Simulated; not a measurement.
# Ba3In2Br2O5, r2SCAN: a self-consistent calculation at fixed positions

Program: an electronic-structure code (development build), plane waves with its own PAW datasets. The cell is a known structure type with other elements put in, at an estimated volume. It was generated, and needn't be a real material.

## Input

Lengths are in Å, energies in eV and positions fractional. Keys for the starting density, mixing and convergence are left out.

```yaml
crystal:
  lattice:
    - [0.0, 4.305071, 0.0]
    - [4.305071, 0.0, 0.0]
    - [2.152536, 2.152536, -12.668042]
  atoms:
    - { symbol: Ba, position: [0.5, 0.5, 0.0] }
    - { symbol: Ba, position: [0.3386, 0.3386, 0.3228] }
    - { symbol: Ba, position: [0.6614, 0.6614, 0.6772] }
    - { symbol: In, position: [0.0822, 0.0822, 0.8356] }
    - { symbol: In, position: [0.9178, 0.9178, 0.1644] }
    - { symbol: Br, position: [0.2053, 0.2053, 0.5894] }
    - { symbol: Br, position: [0.7947, 0.7947, 0.4106] }
    - { symbol: O, position: [0.594, 0.094, 0.812] }
    - { symbol: O, position: [0.094, 0.594, 0.812] }
    - { symbol: O, position: [0.406, 0.906, 0.188] }
    - { symbol: O, position: [0.906, 0.406, 0.188] }
    - { symbol: O, position: [0.0, 0.0, 0.0] }
kpoints:
  mp_grid: { grid: [4, 4, 2], shift: [0.0, 0.0, 0.0] }
magnetization:
  spin_polarized: false
scf:
  occupations: { method: methfessel_paxton, width: 0.0187 }
  lower_state_search: "off"
hamiltonian:
  pseudopotentials: { kind: paw }
  xc: r2scan
basis:
  ecutwfc: 500
```

## Result

- Free energy: -37561.3977 eV per cell, -3130.1165 eV per atom (its zero depends on the PAW datasets)
- Energy extrapolated to zero smearing: -37561.3977 eV per cell
- Valence electrons: 100
- k-points at the start of the run: 14
- Spin: not polarised

Electrons near each atom are the smooth valence density's integral over a sphere (radii in Å: Ba 1.40, In 1.40, Br 1.40, O 0.95). The spheres may overlap, only waves up to 11 Å⁻¹ are summed, and the values aren't ionic charges.

| Atom | Electrons |
|---|---|
| Ba 1 | 7.29 |
| Ba 2 | 7.40 |
| Ba 3 | 7.40 |
| In 4 | 11.58 |
| In 5 | 11.58 |
| Br 6 | 6.20 |
| Br 7 | 6.20 |
| O 8 | 5.67 |
| O 9 | 5.67 |
| O 10 | 5.67 |
| O 11 | 5.67 |
| O 12 | 5.70 |

Long-wave Fourier components of the smooth valence density, as its integral over the cell times exp(-iG·r), in electrons:

| h k l | d, Å | Re | Im |
|---|---|---|---|
| 0 0 1 | 12.668 | 17.6 | 0.00 |
| 0 0 2 | 6.334 | -17.9 | 0.00 |
| 0 1 0 | 4.244 | 12.9 | 0.00 |
| 0 1 1 | 4.244 | 12.9 | 0.00 |
| 1 0 0 | 4.244 | 12.9 | 0.00 |
| 1 0 1 | 4.244 | 12.9 | 0.00 |
| 0 0 3 | 4.223 | -15.9 | 0.00 |
| 0 1 2 | 3.836 | 4.40 | 0.00 |
| 0 1 -1 | 3.836 | 4.40 | 0.00 |
| 1 0 2 | 3.836 | 4.40 | 0.00 |
| 1 0 -1 | 3.836 | 4.40 | 0.00 |
| 0 1 3 | 3.281 | -8.84 | 0.00 |
| 0 1 -2 | 3.281 | -8.84 | 0.00 |
| 1 0 3 | 3.281 | -8.84 | 0.00 |

This state isn't known to be the ground state.
